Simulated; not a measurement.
# O4Cu4Li4, LDA: a self-consistent calculation at fixed positions

Program: an electronic-structure code (development build), plane waves with its own PAW datasets. The cell matches entry 1536947 of the Crystallography Open Database, at 1.022 times its volume per atom.

## Input

Lengths are in Å, energies in eV and positions fractional. Keys for the starting density, mixing and convergence are left out.

```yaml
crystal:
  lattice:
    - [-4.28839621, 4.28839621, 1.91854606]
    - [4.28839621, -4.28839621, 1.91854606]
    - [4.28839621, 4.28839621, -1.91854606]
  atoms:
    - { symbol: O, position: [0.0, 0.3071, 0.3071] }
    - { symbol: O, position: [0.3071, 0.0, 0.3071] }
    - { symbol: O, position: [0.0, 0.6929, 0.6929] }
    - { symbol: O, position: [0.6929, 0.0, 0.6929] }
    - { symbol: Cu, position: [0.1569, 0.1569, 0.3138] }
    - { symbol: Cu, position: [0.1569, 0.8431, 0.0] }
    - { symbol: Cu, position: [0.8431, 0.8431, 0.6862] }
    - { symbol: Cu, position: [0.8431, 0.1569, 0.0] }
    - { symbol: Li, position: [0.1376, 0.5, 0.6376] }
    - { symbol: Li, position: [0.5, 0.8624, 0.3624] }
    - { symbol: Li, position: [0.8624, 0.5, 0.3624] }
    - { symbol: Li, position: [0.5, 0.1376, 0.6376] }
kpoints:
  mp_grid: { grid: [5, 5, 3], shift: [0.0, 0.0, 0.5] }
magnetization:
  spin_polarized: true
scf:
  occupations: { method: cold, width: 0.0277 }
hamiltonian:
  pseudopotentials: { kind: paw }
  xc: lda
basis:
  ecutwfc: 420
```

## Result

- Free energy: -29254.7340 eV per cell, -2437.8945 eV per atom (its zero depends on the PAW datasets)
- Energy extrapolated to zero smearing: -29254.7340 eV per cell
- Valence electrons: 112
- k-points at the start of the run: 24
- Spin: collinear, with every site's spin moment under 0.01 μB

Electrons near each atom are the smooth valence density's integral over a sphere (radii in Å: O 0.95, Cu 1.40, Li 1.40). The spheres may overlap, only waves up to 11 Å⁻¹ are summed, and the values aren't ionic charges.

| Atom | Electrons |
|---|---|
| O 1 | 5.69 |
| O 2 | 5.69 |
| O 3 | 5.69 |
| O 4 | 5.69 |
| Cu 5 | 18.95 |
| Cu 6 | 18.95 |
| Cu 7 | 18.95 |
| Cu 8 | 18.95 |
| Li 9 | 3.58 |
| Li 10 | 3.58 |
| Li 11 | 3.58 |
| Li 12 | 3.58 |

Long-wave Fourier components of the smooth valence density, as its integral over the cell times exp(-iG·r), in electrons:

| h k l | d, Å | Re | Im |
|---|---|---|---|
| 0 0 1 | 6.065 | 6.92 | 0.00 |
| 1 -1 0 | 6.065 | 6.92 | 0.00 |
| 1 -1 1 | 4.288 | -19.3 | 0.00 |
| 1 -1 -1 | 4.288 | -19.3 | 0.00 |
| 0 1 0 | 3.503 | 39.0 | 0.00 |
| 0 1 -1 | 3.503 | 39.0 | 0.00 |
| 1 0 0 | 3.503 | 39.0 | 0.00 |
| 1 0 -1 | 3.503 | 39.0 | 0.00 |
| 0 0 2 | 3.032 | -5.68 | 0.00 |
| 2 -2 0 | 3.032 | -5.68 | 0.00 |
| 0 1 1 | 2.713 | -18.2 | 0.00 |
| 0 1 -2 | 2.713 | -18.2 | 0.00 |
| 1 0 1 | 2.713 | -18.2 | 0.00 |
| 1 0 -2 | 2.713 | -18.2 | 0.00 |

This state isn't known to be the ground state.
